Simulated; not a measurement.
# CrKP2S7, a composed functional: a self-consistent calculation at fixed positions

Program: an electronic-structure code (development build), plane waves with its own PAW datasets. The cell is strained, with displaced atoms. It was generated, and needn't be a real material.

## Input

Lengths are in Å, energies in eV and positions fractional. Keys for the starting density, mixing and convergence are left out.

```yaml
crystal:
  lattice:
    - [4.197924, 4.901842, -0.075686]
    - [4.189493, -4.894353, 0.022556]
    - [0.901326, 0.064771, -6.225142]
  atoms:
    - { symbol: Cr, position: [0.488453, 0.514141, 0.986755] }
    - { symbol: K, position: [0.077315, 0.877002, 0.490908] }
    - { symbol: P, position: [0.010066, 0.332449, 0.931696] }
    - { symbol: P, position: [0.643335, 0.951565, 0.086924] }
    - { symbol: S, position: [0.821133, 0.477982, 0.773763] }
    - { symbol: S, position: [0.535708, 0.182095, 0.245384] }
    - { symbol: S, position: [0.52372, 0.863468, 0.841439] }
    - { symbol: S, position: [0.152014, 0.48804, 0.156138] }
    - { symbol: S, position: [0.316103, 0.37381, 0.725069] }
    - { symbol: S, position: [0.613374, 0.697486, 0.270085] }
    - { symbol: S, position: [0.978023, 0.016522, 0.018632] }
kpoints:
  mp_grid: { grid: [3, 3, 3], shift: [0.0, 0.0, 0.0] }
magnetization:
  spin_polarized: false
scf:
  occupations: { method: gaussian, width: 0.0296 }
  lower_state_search: "off"
hamiltonian:
  pseudopotentials: { kind: paw }
  xc: { exchange: rpw86, correlation: lyp }
basis:
  ecutwfc: 420
```

## Result

- Free energy: -12923.0731 eV per cell, -1174.8248 eV per atom (its zero depends on the PAW datasets)
- Energy extrapolated to zero smearing: -12923.0687 eV per cell
- Valence electrons: 75
- k-points at the start of the run: 14
- Spin: not polarised

Electrons near each atom are the smooth valence density's integral over a sphere (radii in Å: Cr 1.40, K 1.40, P 1.39, S 1.32). The spheres may overlap, only waves up to 11 Å⁻¹ are summed, and the values aren't ionic charges.

| Atom | Electrons |
|---|---|
| Cr 1 | 13.62 |
| K 2 | 7.80 |
| P 3 | 5.63 |
| P 4 | 6.12 |
| S 5 | 5.56 |
| S 6 | 5.45 |
| S 7 | 5.68 |
| S 8 | 5.56 |
| S 9 | 5.38 |
| S 10 | 5.70 |
| S 11 | 5.61 |

Long-wave Fourier components of the smooth valence density, as its integral over the cell times exp(-iG·r), in electrons:

| h k l | d, Å | Re | Im |
|---|---|---|---|
| 0 1 0 | 6.333 | -10.2 | 2.99 |
| 1 0 0 | 6.325 | -10.1 | -0.06 |
| 0 0 1 | 6.218 | 21.5 | -0.42 |
| 1 -1 0 | 4.897 | 13.4 | 6.47 |
| 1 0 1 | 4.746 | -10.6 | 6.45 |
| 0 1 1 | 4.680 | -9.28 | -9.89 |
| 0 1 -1 | 4.229 | -13.8 | 1.19 |
| 1 0 -1 | 4.177 | -13.4 | 1.54 |
| 1 1 0 | 4.147 | 6.59 | 1.62 |
| 1 -1 1 | 3.886 | 7.74 | 15.7 |
| 1 -1 -1 | 3.810 | 6.48 | 13.9 |
| 1 1 1 | 3.716 | 8.90 | -2.63 |
| 1 1 -1 | 3.234 | -1.82 | -2.35 |
| 0 2 0 | 3.167 | 14.0 | 8.58 |

This state isn't known to be the ground state.
